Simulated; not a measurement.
# SnC2H6, r2SCAN: a self-consistent calculation at fixed positions

Program: an electronic-structure code (development build), plane waves with its own PAW datasets. The system is an isolated atom, molecule or cluster in a periodic box.

## Input

Lengths are in Å, energies in eV and positions fractional. Keys for the starting density, mixing and convergence are left out.

```yaml
crystal:
  lattice:
    - [14.213006, 0.0, 0.0]
    - [0.0, 14.213006, 0.0]
    - [0.0, 0.0, 14.213006]
  atoms:
    - { symbol: Sn, position: [0.5, 0.5, 0.5] }
    - { symbol: C, position: [0.5, 0.5, 0.647896268] }
    - { symbol: H, position: [0.5, 0.572394203, 0.673204075] }
    - { symbol: H, position: [0.437304781, 0.463802898, 0.673204075] }
    - { symbol: H, position: [0.562695219, 0.463802898, 0.673204075] }
    - { symbol: C, position: [0.5, 0.5, 0.352103732] }
    - { symbol: H, position: [0.5, 0.572394203, 0.326795925] }
    - { symbol: H, position: [0.562695219, 0.463802898, 0.326795925] }
    - { symbol: H, position: [0.437304781, 0.463802898, 0.326795925] }
kpoints:
  mp_grid: { grid: [1, 1, 1], shift: [0.0, 0.0, 0.0] }
magnetization:
  spin_polarized: false
scf:
  occupations: { method: fermi_dirac }
  lower_state_search: "off"
hamiltonian:
  pseudopotentials: { kind: paw }
  xc: r2scan
basis:
  ecutwfc: 500
```

## Result

- Free energy: -6633.7840 eV per cell, -737.0871 eV per atom (its zero depends on the PAW datasets)
- Energy extrapolated to zero smearing: -6633.6253 eV per cell
- Valence electrons: 28
- k-points at the start of the run: 1
- Spin: not polarised

Electrons near each atom are the smooth valence density's integral over a sphere (radii in Å: Sn 1.40, C 1.06, H 0.66). The spheres may overlap, only waves up to 11 Å⁻¹ are summed, and the values aren't ionic charges.

| Atom | Electrons |
|---|---|
| Sn 1 | 12.38 |
| C 2 | 4.39 |
| H 3 | 0.87 |
| H 4 | 0.87 |
| H 5 | 0.87 |
| C 6 | 4.39 |
| H 7 | 0.87 |
| H 8 | 0.87 |
| H 9 | 0.87 |

Long-wave Fourier components of the smooth valence density, as its integral over the cell times exp(-iG·r), in electrons:

| h k l | d, Å | Re | Im |
|---|---|---|---|
| 0 0 1 | 14.213 | -21.1 | 0.00 |
| 0 1 0 | 14.213 | -26.9 | -0.02 |
| 1 0 0 | 14.213 | -26.9 | 0.00 |
| 0 1 1 | 10.050 | 20.3 | 0.01 |
| 0 1 -1 | 10.050 | 20.3 | 0.01 |
| 1 0 1 | 10.050 | 20.3 | 0.00 |
| 1 0 -1 | 10.050 | 20.3 | 0.00 |
| 1 1 0 | 10.050 | 25.9 | -0.03 |
| 1 -1 0 | 10.050 | 25.9 | 0.03 |
| 1 1 1 | 8.206 | -19.6 | 0.01 |
| 1 1 -1 | 8.206 | -19.6 | 0.01 |
| 1 -1 1 | 8.206 | -19.6 | -0.01 |
| 1 -1 -1 | 8.206 | -19.6 | -0.01 |
| 0 0 2 | 7.106 | 7.53 | 0.00 |

This state isn't known to be the ground state.
